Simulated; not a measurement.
# Fe3F6, a composed functional: a self-consistent calculation at fixed positions

Program: an electronic-structure code (development build), plane waves with its own PAW datasets. The cell is a crystal's, with a point defect. It was generated, and needn't be a real material. It carries a charge of -1 e.

## Input

Lengths are in Å, energies in eV and positions fractional. Keys for the starting density, mixing and convergence are left out.

```yaml
crystal:
  lattice:
    - [-0.011635, 3.896422, 3.86586]
    - [3.821104, -0.002701, 3.856925]
    - [3.762167, 3.828551, 0.056236]
  atoms:
    - { symbol: Fe, position: [0.277848, 0.232436, 0.229311] }
    - { symbol: Fe, position: [0.742636, 0.755804, 0.754897] }
    - { symbol: Fe, position: [0.493005, 0.508356, 0.499119] }
    - { symbol: F, position: [0.805544, 0.193126, 0.191827] }
    - { symbol: F, position: [0.171902, 0.802448, 0.230152] }
    - { symbol: F, position: [0.205903, 0.817369, 0.784621] }
    - { symbol: F, position: [0.783757, 0.212499, 0.795056] }
    - { symbol: F, position: [0.206775, 0.177136, 0.802827] }
    - { symbol: F, position: [0.805348, 0.788792, 0.219518] }
kpoints:
  mp_grid: { grid: [4, 4, 4], shift: [0.5, 0.0, 0.5] }
magnetization:
  spin_polarized: false
scf:
  occupations: { method: fermi_dirac, width: 0.0159 }
  lower_state_search: "off"
hamiltonian:
  pseudopotentials: { kind: paw }
  xc: { exchange: { slater: 0.11, rpbe: 0.89 }, correlation: lda }
total_charge: -1
basis:
  ecutwfc: 420
```

## Result

- Free energy: -18386.1439 eV per cell, -2042.9049 eV per atom (its zero depends on the PAW datasets)
- Energy extrapolated to zero smearing: -18386.1319 eV per cell
- Valence electrons: 91
- k-points at the start of the run: 32
- Spin: not polarised

Electrons near each atom are the smooth valence density's integral over a sphere (radii in Å: Fe 1.40, F 0.96). The spheres may overlap, only waves up to 11 Å⁻¹ are summed, and the values aren't ionic charges.

| Atom | Electrons |
|---|---|
| Fe 1 | 14.71 |
| Fe 2 | 14.70 |
| Fe 3 | 15.03 |
| F 4 | 6.66 |
| F 5 | 6.66 |
| F 6 | 6.66 |
| F 7 | 6.66 |
| F 8 | 6.66 |
| F 9 | 6.66 |

Long-wave Fourier components of the smooth valence density, as the integral over the cell of the density times exp(-iG·r), in electrons:

| h k l | d, Å | Re | Im |
|---|---|---|---|
| 1 0 0 | 4.457 | -4.30 | -0.09 |
| 0 1 0 | 4.444 | 1.21 | 0.91 |
| 1 1 1 | 4.439 | -1.70 | 0.07 |
| 0 0 1 | 4.354 | -1.78 | -0.11 |
| 1 0 1 | 3.863 | 1.20 | -0.45 |
| 1 1 0 | 3.833 | 1.90 | 0.21 |
| 0 1 1 | 3.797 | 2.34 | -4.23 |
| 2 1 1 | 2.744 | 26.4 | -1.76 |
| 1 -1 0 | 2.733 | 25.9 | -4.16 |
| 1 2 1 | 2.715 | 27.3 | -0.26 |
| 0 1 -1 | 2.698 | 24.8 | -3.80 |
| 1 1 2 | 2.683 | 24.7 | 0.81 |
| 1 0 -1 | 2.680 | 24.2 | 0.88 |
| 2 0 1 | 2.344 | -7.90 | -3.02 |

This state isn't known to be the ground state. Spin polarisation was switched off, and a magnetic state may lie much lower.
